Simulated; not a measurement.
# Fe2As2, r2SCAN: a self-consistent calculation at fixed positions

Program: an electronic-structure code (development build), plane waves with its own PAW datasets. The cell is a known structure type with other elements put in, at an estimated volume. It was generated, and needn't be a real material.

## Input

Lengths are in Å, energies in eV and positions fractional. Keys for the starting density, mixing and convergence are left out.

```yaml
crystal:
  lattice:
    - [5.18163095, 2.59081548, 2.59081548]
    - [2.59081548, 5.18163095, 2.59081548]
    - [2.59081548, 2.59081548, 5.18163095]
  atoms:
    - { symbol: Fe, position: [0.0, 0.0, 0.0], spin: 5.0 }
    - { symbol: Fe, position: [0.5, 0.5, 0.5], spin: -5.0 }
    - { symbol: As, position: [0.25, 0.25, 0.25] }
    - { symbol: As, position: [0.75, 0.75, 0.75] }
kpoints:
  mp_grid: { grid: [6, 6, 6], shift: [0.5, 0.5, 0.5] }
magnetization:
  spin_polarized: true
scf:
  occupations: { method: fermi_dirac }
hamiltonian:
  pseudopotentials: { kind: paw }
  xc: r2scan
basis:
  ecutwfc: 500
```

## Result

- Free energy: -18700.1543 eV per cell, -4675.0386 eV per atom (its zero depends on the PAW datasets)
- Energy extrapolated to zero smearing: -18700.1058 eV per cell
- Valence electrons: 62
- k-points at the start of the run: 28
- Spin: collinear
- Total spin moment of the cell: about 0.0 μB

Electrons near each atom are the smooth valence density's integral over a sphere (radii in Å: Fe 1.40, As 1.40). The spheres may overlap, only waves up to 11 Å⁻¹ are summed, and the values aren't ionic charges. The spin moments are the program's own, from other spheres that don't overlap.

| Atom | Electrons | Spin moment, μB |
|---|---|---|
| Fe 1 | 15.26 | 3.32 |
| Fe 2 | 15.26 | -3.32 |
| As 3 | 14.22 | 0.00 |
| As 4 | 14.22 | 0.00 |

Long-wave Fourier components of the smooth valence density, as its integral over the cell times exp(-iG·r), in electrons:

| h k l | d, Å | Re | Im |
|---|---|---|---|
| 2 2 2 | 2.992 | 2.46 | 0.00 |
| 0 1 1 | 2.992 | 2.48 | 0.00 |
| 1 0 1 | 2.992 | 2.48 | 0.00 |
| 1 1 0 | 2.992 | 2.48 | 0.00 |
| 1 1 2 | 2.591 | 38.7 | 0.00 |
| 1 2 1 | 2.591 | 38.7 | 0.00 |
| 2 1 1 | 2.591 | 38.7 | 0.00 |
| 2 3 3 | 1.832 | 28.3 | 0.00 |
| 3 2 3 | 1.832 | 28.3 | 0.00 |
| 3 3 2 | 1.832 | 28.3 | 0.00 |
| 1 0 -1 | 1.832 | 28.4 | 0.00 |
| 1 -1 0 | 1.832 | 28.4 | 0.00 |
| 0 1 -1 | 1.832 | 28.4 | 0.00 |
| 3 3 4 | 1.562 | 2.04 | 0.00 |

This state isn't known to be the ground state.
